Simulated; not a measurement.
# K4OBr2, PBE: a self-consistent calculation at fixed positions

Program: an electronic-structure code (development build), plane waves with its own PAW datasets. The cell is strained, with displaced atoms. It was generated, and needn't be a real material.

## Input

Lengths are in Å, energies in eV and positions fractional. Keys for the starting density, mixing and convergence are left out.

```yaml
crystal:
  lattice:
    - [0.002022, 5.247681, -0.057234]
    - [5.12981, 0.002022, -0.043245]
    - [2.635373, 2.716777, -8.498423]
  atoms:
    - { symbol: K, position: [0.548229, 0.971857, 0.00108] }
    - { symbol: K, position: [0.006389, 0.546406, 0.002137] }
    - { symbol: K, position: [0.154705, 0.138735, 0.688959] }
    - { symbol: K, position: [0.858848, 0.811371, 0.293594] }
    - { symbol: O, position: [0.006178, 0.998753, 0.987597] }
    - { symbol: Br, position: [0.339922, 0.342772, 0.308347] }
    - { symbol: Br, position: [0.636485, 0.630603, 0.723612] }
kpoints:
  mp_grid: { grid: [4, 4, 2], shift: [0.5, 0.0, 0.0] }
magnetization:
  spin_polarized: false
scf:
  occupations: { method: fermi_dirac }
  lower_state_search: "off"
hamiltonian:
  pseudopotentials: { kind: paw }
  xc: pbe
basis:
  ecutwfc: 420
```

## Result

- Free energy: -12292.2164 eV per cell, -1756.0309 eV per atom (its zero depends on the PAW datasets)
- Energy extrapolated to zero smearing: -12292.2160 eV per cell
- Valence electrons: 56
- k-points at the start of the run: 16
- Spin: not polarised

Electrons near each atom are the smooth valence density's integral over a sphere (radii in Å: K 1.40, O 0.95, Br 1.40). The spheres may overlap, only waves up to 11 Å⁻¹ are summed, and the values aren't ionic charges.

| Atom | Electrons |
|---|---|
| K 1 | 7.92 |
| K 2 | 7.96 |
| K 3 | 7.86 |
| K 4 | 7.84 |
| O 5 | 5.59 |
| Br 6 | 6.08 |
| Br 7 | 6.07 |

Long-wave Fourier components of the smooth valence density, as its integral over the cell times exp(-iG·r), in electrons:

| h k l | d, Å | Re | Im |
|---|---|---|---|
| 0 0 1 | 8.446 | 13.8 | 0.41 |
| 1 0 1 | 5.042 | 7.58 | 2.23 |
| 1 0 0 | 4.980 | 8.26 | 0.71 |
| 0 1 1 | 4.931 | 8.58 | 5.70 |
| 0 1 0 | 4.885 | 6.68 | 3.78 |
| 0 0 2 | 4.223 | 0.64 | 1.07 |
| 1 0 2 | 3.881 | 1.75 | 0.32 |
| 0 1 2 | 3.824 | 2.41 | -0.17 |
| 1 0 -1 | 3.797 | 1.80 | 3.42 |
| 0 1 -1 | 3.761 | 1.23 | 2.52 |
| 1 1 1 | 3.669 | 13.4 | 5.40 |
| 1 -1 0 | 3.667 | 13.8 | -1.37 |
| 1 1 2 | 3.399 | -10.6 | 2.75 |
| 1 -1 1 | 3.368 | -11.6 | 2.32 |

This state isn't known to be the ground state.
